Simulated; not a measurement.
# C2Au2, a composed functional: a self-consistent calculation at fixed positions

Program: an electronic-structure code (development build), plane waves with its own PAW datasets. The cell is a known structure type with other elements put in, at an estimated volume. It was generated, and needn't be a real material.

## Input

Lengths are in Å, energies in eV and positions fractional. Keys for the starting density, mixing and convergence are left out.

```yaml
crystal:
  lattice:
    - [4.017189, 0.0, 0.0]
    - [0.0, 2.659296, 0.0]
    - [0.0, 0.0, 4.10142]
  atoms:
    - { symbol: C, position: [0.25, 0.0, 0.312] }
    - { symbol: C, position: [0.75, 0.0, 0.688] }
    - { symbol: Au, position: [0.25, 0.5, 0.812] }
    - { symbol: Au, position: [0.75, 0.5, 0.188] }
kpoints:
  mp_grid: { grid: [5, 7, 5], shift: [0.0, 0.0, 0.0] }
magnetization:
  spin_polarized: false
scf:
  occupations: { method: fermi_dirac }
  lower_state_search: "off"
hamiltonian:
  pseudopotentials: { kind: paw }
  xc: { exchange: { slater: 0.88, b88: 0.12 }, correlation: pbe }
basis:
  ecutwfc: 420
```

## Result

- Free energy: -26114.6878 eV per cell, -6528.6720 eV per atom (its zero depends on the PAW datasets)
- Energy extrapolated to zero smearing: -26114.6591 eV per cell
- Valence electrons: 46
- k-points at the start of the run: 36
- Spin: not polarised

Electrons near each atom are the smooth valence density's integral over a sphere (radii in Å: C 1.06, Au 1.40). The spheres may overlap, only waves up to 11 Å⁻¹ are summed, and the values aren't ionic charges.

| Atom | Electrons |
|---|---|
| C 1 | 3.34 |
| C 2 | 3.34 |
| Au 3 | 18.25 |
| Au 4 | 18.25 |

Long-wave Fourier components of the smooth valence density, as its integral over the cell times exp(-iG·r), in electrons:

| h k l | d, Å | Re | Im |
|---|---|---|---|
| 0 0 1 | 4.101 | 8.76 | 0.00 |
| 1 0 1 | 2.870 | 16.8 | 0.00 |
| 1 0 -1 | 2.870 | -16.8 | 0.00 |
| 0 1 0 | 2.659 | -17.0 | 0.00 |
| 0 1 1 | 2.231 | -7.36 | 0.00 |
| 0 1 -1 | 2.231 | -7.36 | 0.00 |
| 0 0 2 | 2.051 | -12.0 | 0.00 |
| 2 0 0 | 2.009 | -16.3 | 0.00 |
| 1 1 1 | 1.951 | -14.2 | 0.00 |
| 1 1 -1 | 1.951 | 14.2 | 0.00 |
| 1 -1 1 | 1.951 | -14.2 | 0.00 |
| 1 -1 -1 | 1.951 | 14.2 | 0.00 |
| 1 0 2 | 1.827 | 9.53 | 0.00 |
| 1 0 -2 | 1.827 | -9.53 | 0.00 |

This state isn't known to be the ground state.
